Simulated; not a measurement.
# Cl2N2Ti2, r2SCAN50: a self-consistent calculation at fixed positions

Program: an electronic-structure code (development build), plane waves with its own PAW datasets. The cell matches entry 1537490 of the Crystallography Open Database, at 1.007 times its volume per atom.

## Input

Lengths are in Å, energies in eV and positions fractional. Keys for the starting density, mixing and convergence are left out.

```yaml
crystal:
  lattice:
    - [3.946364, 0.0, 0.0]
    - [0.0, 3.265749, 0.0]
    - [0.0, 0.0, 7.82156]
  atoms:
    - { symbol: Cl, position: [0.0, 0.0, 0.33] }
    - { symbol: Cl, position: [0.5, 0.5, 0.67] }
    - { symbol: "N", position: [0.0, 0.0, 0.95] }
    - { symbol: "N", position: [0.5, 0.5, 0.05] }
    - { symbol: Ti, position: [0.0, 0.5, 0.1], spin: 1.0 }
    - { symbol: Ti, position: [0.5, 0.0, 0.9], spin: 1.0 }
kpoints:
  mp_grid: { grid: [3, 3, 1], shift: [0, 0, 0] }
magnetization:
  spin_polarized: true
scf:
  occupations: { method: cold, width: 0.1296 }
hamiltonian:
  pseudopotentials: { kind: paw }
  xc: r2scan50
basis:
  ecutwfc: 500
```

## Result

The hybrid ran on the mesh above. Its free energy and density were then corrected to a 5×6×3 mesh, by adding the change that an r2SCAN run showed between the two meshes.

- Free energy: -7949.5458 eV per cell, -1324.9243 eV per atom (its zero depends on the PAW datasets)
- Valence electrons: 48
- k-points at the start of the run: 4
- Spin: collinear, with every site's spin moment under 0.01 μB

Electrons near each atom are the smooth valence density's integral over a sphere (radii in Å: Cl 1.28, N 1.02, Ti 1.40). The spheres may overlap, only waves up to 11 Å⁻¹ are summed, and the values aren't ionic charges.

| Atom | Electrons |
|---|---|
| Cl 1 | 6.30 |
| Cl 2 | 6.30 |
| N 3 | 5.11 |
| N 4 | 5.11 |
| Ti 5 | 11.42 |
| Ti 6 | 11.42 |

Long-wave Fourier components of the smooth valence density, as its integral over the cell times exp(-iG·r), in electrons:

| h k l | d, Å | Re | Im |
|---|---|---|---|
| 0 0 1 | 7.822 | 20.4 | 0.00 |
| 0 0 2 | 3.911 | 6.89 | 0.00 |
| 1 0 1 | 3.523 | 0.00 | -14.2 |
| 1 0 -1 | 3.523 | 0.00 | 14.2 |
| 0 1 1 | 3.014 | 0.00 | 4.16 |
| 0 1 -1 | 3.014 | 0.00 | -4.16 |
| 1 0 2 | 2.778 | 0.00 | -3.60 |
| 1 0 -2 | 2.778 | 0.00 | 3.60 |
| 0 0 3 | 2.607 | 5.46 | 0.00 |
| 1 1 0 | 2.516 | -0.92 | 0.00 |
| 1 -1 0 | 2.516 | -0.92 | 0.00 |
| 0 1 2 | 2.507 | 0.00 | 19.2 |
| 0 1 -2 | 2.507 | 0.00 | -19.2 |
| 1 1 1 | 2.395 | -6.18 | 0.00 |

This state isn't known to be the ground state. A hybrid can settle in a wrong state on a partly filled d or f shell, so these values are doubtful.
